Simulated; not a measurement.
# Sn2LaNi2, PBE +U: a self-consistent calculation at fixed positions

Program: an electronic-structure code (development build), plane waves with its own PAW datasets. The cell is strained, with displaced atoms. It was generated, and needn't be a real material.

## Input

Lengths are in Å, energies in eV and positions fractional. Keys for the starting density, mixing and convergence are left out.

```yaml
crystal:
  lattice:
    - [0.006478, 4.580477, 0.017782]
    - [4.60318, 0.006478, 0.021716]
    - [2.280027, 2.273168, -5.225036]
  atoms:
    - { symbol: Sn, position: [0.4126, 0.415652, 0.225125] }
    - { symbol: Sn, position: [0.638116, 0.673204, 0.736559] }
    - { symbol: La, position: [0.002078, 0.997133, 0.018643] }
    - { symbol: Ni, position: [0.774338, 0.257871, 0.481709] }
    - { symbol: Ni, position: [0.219249, 0.752912, 0.501736] }
kpoints:
  mp_grid: { grid: [4, 4, 4], shift: [0.5, 0.5, 0.5] }
magnetization:
  spin_polarized: false
scf:
  occupations: { method: fermi_dirac }
  lower_state_search: "off"
hamiltonian:
  pseudopotentials: { kind: paw }
  xc: pbe
  hubbard:
    projectors: all-electron-ortho-atomic
    sites: [{ species: La, l: d, u_eff: 5.13 }]
basis:
  ecutwfc: 420
```

## Result

- Free energy: -29975.7156 eV per cell, -5995.1431 eV per atom (its zero depends on the PAW datasets)
- Energy extrapolated to zero smearing: -29975.6527 eV per cell
- Valence electrons: 75
- k-points at the start of the run: 32
- Spin: not polarised

Electrons near each atom are the smooth valence density's integral over a sphere (radii in Å: Sn 1.40, La 1.40, Ni 1.38). The spheres may overlap, only waves up to 11 Å⁻¹ are summed, and the values aren't ionic charges.

| Atom | Electrons |
|---|---|
| Sn 1 | 12.52 |
| Sn 2 | 12.55 |
| La 3 | 8.04 |
| Ni 4 | 17.51 |
| Ni 5 | 17.51 |

Eigenvalues of the Hubbard occupation matrices (for one spin):

- La 3 5d: 0.11 0.12 0.18 0.21 0.22

Long-wave Fourier components of the smooth valence density, as its integral over the cell times exp(-iG·r), in electrons:

| h k l | d, Å | Re | Im |
|---|---|---|---|
| 0 0 1 | 5.245 | -24.4 | -2.49 |
| 0 1 0 | 4.230 | -8.10 | 4.09 |
| 1 0 0 | 4.210 | -4.04 | 2.52 |
| 0 1 1 | 4.200 | -10.7 | 1.83 |
| 1 0 1 | 4.186 | -11.3 | -0.50 |
| 1 1 1 | 3.251 | -7.05 | -7.08 |
| 1 -1 0 | 3.242 | -6.25 | 0.42 |
| 0 1 -1 | 2.797 | 15.4 | -3.85 |
| 1 0 -1 | 2.790 | 6.43 | -2.06 |
| 1 1 0 | 2.779 | 30.0 | -0.65 |
| 0 1 2 | 2.772 | 15.9 | -0.91 |
| 1 0 2 | 2.769 | 15.3 | 0.18 |
| 1 -1 1 | 2.759 | 28.3 | 2.02 |
| 1 -1 -1 | 2.756 | 30.9 | 0.34 |

This state isn't known to be the ground state.
